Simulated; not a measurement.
# NiF2, LDA with spin-orbit coupling: a self-consistent calculation at fixed positions

Program: an electronic-structure code (development build), plane waves with its own PAW datasets. The cell is a known structure type with other elements put in, at an estimated volume. It was generated, and needn't be a real material.

## Input

Lengths are in Å, energies in eV and positions fractional. Keys for the starting density, mixing and convergence are left out.

```yaml
crystal:
  lattice:
    - [1.40603666, 2.4353238, 0.0]
    - [-1.40603666, 2.4353238, 0.0]
    - [-1.40603666, 0.81177194, 4.61008718]
  atoms:
    - { symbol: Ni, position: [0.0, 0.0, 0.0], spin: 2, spin_axis: [0.5, 0.86603, 0.0] }
    - { symbol: F, position: [0.25, 0.5, 0.75] }
    - { symbol: F, position: [0.75, 0.5, 0.25] }
kpoints:
  mp_grid: { grid: [7, 8, 4], shift: [0.0, 0.0, 0.0] }
magnetization:
  noncollinear: true
  spin_orbit: true
scf:
  occupations: { method: fermi_dirac }
hamiltonian:
  pseudopotentials: { kind: paw_fr }
  xc: lda
basis:
  ecutwfc: 420
```

## Result

- Free energy: -7359.7972 eV per cell, -2453.2657 eV per atom (its zero depends on the PAW datasets)
- Energy extrapolated to zero smearing: -7359.7949 eV per cell
- Valence electrons: 32
- k-points at the start of the run: 114
- Spin: spinor wavefunctions
- Total spin moment of the cell: about (1.0, 1.7, 0.0) μB

Electrons near each atom are the smooth valence density's integral over a sphere (radii in Å: Ni 1.38, F 0.96). The spheres may overlap, only waves up to 11 Å⁻¹ are summed, and the values aren't ionic charges. The spin moments are the program's own, under a smooth weight round each atom that overlaps its neighbours', so an atom can show some of a neighbour's spin and they needn't add up to the total.

| Atom | Electrons | Spin moment (x, y, z), μB |
|---|---|---|
| Ni 1 | 17.92 | 0.80, 1.39, 0.00 |
| F 2 | 6.69 | 0.17, 0.29, 0.00 |
| F 3 | 6.69 | 0.17, 0.29, 0.00 |

Long-wave Fourier components of the smooth valence density, as its integral over the cell times exp(-iG·r), in electrons:

| h k l | d, Å | Re | Im |
|---|---|---|---|
| 0 0 1 | 4.610 | 15.5 | 0.00 |
| 0 1 1 | 2.398 | 11.9 | 0.00 |
| 1 0 0 | 2.398 | 11.9 | 0.00 |
| 1 1 0 | 2.398 | 11.9 | 0.00 |
| 0 0 2 | 2.305 | 2.67 | 0.00 |
| 0 1 0 | 2.297 | 2.59 | 0.00 |
| 1 0 -1 | 2.297 | 2.59 | 0.00 |
| 1 1 1 | 2.297 | 2.59 | 0.00 |
| 0 1 2 | 1.991 | 18.3 | 0.00 |
| 1 0 1 | 1.991 | 18.3 | 0.00 |
| 1 1 -1 | 1.991 | 18.3 | 0.00 |
| 0 1 -1 | 1.828 | 9.71 | 0.00 |
| 1 0 -2 | 1.828 | 9.71 | 0.00 |
| 1 1 2 | 1.828 | 9.71 | 0.00 |

This state isn't known to be the ground state.
